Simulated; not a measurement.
# As, a composed functional: a self-consistent calculation at fixed positions

Program: an electronic-structure code (development build), plane waves with its own PAW datasets. The system is an isolated atom, molecule or cluster in a periodic box.

## Input

Lengths are in Å, energies in eV and positions fractional. Keys for the starting density, mixing and convergence are left out.

```yaml
crystal:
  lattice:
    - [9.849046, 0.0, 0.0]
    - [0.0, 10.75876, 0.0]
    - [0.0, 0.0, 11.154699]
  atoms:
    - { symbol: As, position: [0.659033, 0.940202, 0.090393] }
kpoints:
  mp_grid: { grid: [1, 1, 1], shift: [0.0, 0.0, 0.0] }
magnetization:
  spin_polarized: false
scf:
  occupations: { method: fermi_dirac }
  lower_state_search: "off"
hamiltonian:
  pseudopotentials: { kind: paw }
  xc: { exchange: r2scan, correlation: pbe }
basis:
  ecutwfc: 500
```

## Result

- Free energy: -4858.9828 eV per cell, -4858.9828 eV per atom (its zero depends on the PAW datasets)
- Energy extrapolated to zero smearing: -4858.7748 eV per cell
- Valence electrons: 15
- k-points at the start of the run: 1
- Spin: not polarised

Electrons near each atom are the smooth valence density's integral over a sphere (radii in Å: As 1.40). The spheres may overlap, only waves up to 11 Å⁻¹ are summed, and the values aren't ionic charges.

| Atom | Electrons |
|---|---|
| As 1 | 13.45 |

Long-wave Fourier components of the smooth valence density, as its integral over the cell times exp(-iG·r), in electrons:

| h k l | d, Å | Re | Im |
|---|---|---|---|
| 0 0 1 | 11.155 | 12.2 | -7.77 |
| 0 1 0 | 10.759 | 13.4 | 5.29 |
| 1 0 0 | 9.849 | -7.73 | 12.0 |
| 0 1 1 | 7.744 | 13.6 | -2.65 |
| 0 1 -1 | 7.744 | 8.16 | 11.3 |
| 1 0 1 | 7.383 | -0.05 | 13.8 |
| 1 0 -1 | 7.383 | -12.5 | 5.77 |
| 1 1 0 | 7.265 | -11.2 | 8.03 |
| 1 -1 0 | 7.265 | -2.68 | 13.5 |
| 1 1 1 | 6.088 | -4.93 | 12.4 |
| 1 1 -1 | 6.088 | -13.3 | 0.74 |
| 1 -1 1 | 6.088 | 4.84 | 12.4 |
| 1 -1 -1 | 6.088 | -9.20 | 9.60 |
| 0 0 2 | 5.577 | 5.49 | -11.8 |

This state isn't known to be the ground state.
